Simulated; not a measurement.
# Sn4Mg8, r2SCAN: a self-consistent calculation at fixed positions

Program: an electronic-structure code (development build), plane waves with its own PAW datasets. The cell is a slab in vacuum. It was generated, and needn't be a real material.

## Input

Lengths are in Å, energies in eV and positions fractional. Keys for the starting density, mixing and convergence are left out.

```yaml
crystal:
  lattice:
    - [4.76773, 0.0, 0.0]
    - [2.455949, 4.046076, 0.0]
    - [0.0, 0.0, 27.130553]
  atoms:
    - { symbol: Sn, position: [0.207129, 0.164309, 0.06158] }
    - { symbol: Sn, position: [0.526129, 0.462496, 0.198152] }
    - { symbol: Sn, position: [0.960677, 0.767706, 0.34994] }
    - { symbol: Sn, position: [0.247102, 0.088863, 0.485172] }
    - { symbol: Mg, position: [0.482963, 0.502349, 0.098636] }
    - { symbol: Mg, position: [0.814071, 0.785993, 0.250554] }
    - { symbol: Mg, position: [0.251473, 0.114579, 0.38031] }
    - { symbol: Mg, position: [0.553764, 0.490705, 0.525485] }
    - { symbol: Mg, position: [0.840507, 0.82874, 0.039782] }
    - { symbol: Mg, position: [0.228682, 0.161216, 0.167748] }
    - { symbol: Mg, position: [0.561753, 0.463715, 0.319572] }
    - { symbol: Mg, position: [0.924008, 0.837394, 0.462762] }
kpoints:
  mp_grid: { grid: [5, 5, 1], shift: [0.5, 0.5, 0.0] }
magnetization:
  spin_polarized: false
scf:
  occupations: { method: fermi_dirac }
  lower_state_search: "off"
hamiltonian:
  pseudopotentials: { kind: paw }
  xc: r2scan
basis:
  ecutwfc: 500
```

## Result

- Free energy: -39565.7190 eV per cell, -3297.1432 eV per atom (its zero depends on the PAW datasets)
- Energy extrapolated to zero smearing: -39565.6959 eV per cell
- Valence electrons: 136
- k-points at the start of the run: 13
- Spin: not polarised

Electrons near each atom are the smooth valence density's integral over a sphere (radii in Å: Sn 1.40, Mg 1.40). The spheres may overlap, only waves up to 11 Å⁻¹ are summed, and the values aren't ionic charges.

| Atom | Electrons |
|---|---|
| Sn 1 | 12.51 |
| Sn 2 | 12.46 |
| Sn 3 | 12.56 |
| Sn 4 | 12.52 |
| Mg 5 | 8.97 |
| Mg 6 | 8.83 |
| Mg 7 | 8.93 |
| Mg 8 | 8.81 |
| Mg 9 | 8.90 |
| Mg 10 | 8.94 |
| Mg 11 | 8.93 |
| Mg 12 | 8.98 |

Long-wave Fourier components of the smooth valence density, as its integral over the cell times exp(-iG·r), in electrons:

| h k l | d, Å | Re | Im |
|---|---|---|---|
| 0 0 1 | 27.131 | -13.0 | -74.3 |
| 0 0 2 | 13.565 | 17.4 | -5.96 |
| 0 0 3 | 9.043 | -11.5 | -24.9 |
| 0 0 4 | 6.783 | 9.75 | -14.4 |
| 0 0 5 | 5.426 | -13.9 | -5.51 |
| 0 0 6 | 4.522 | 20.0 | -25.2 |
| 1 1 0 | 4.140 | -1.37 | 0.38 |
| 1 1 1 | 4.092 | -0.27 | 0.44 |
| 1 1 -1 | 4.092 | -9.76 | -0.03 |
| 1 0 0 | 4.076 | -4.54 | -9.58 |
| 0 1 0 | 4.046 | 1.49 | 0.87 |
| 1 0 1 | 4.030 | -6.67 | 4.22 |
| 1 0 -1 | 4.030 | -3.25 | -3.56 |
| 0 1 1 | 4.002 | -3.53 | -2.92 |

This state isn't known to be the ground state.
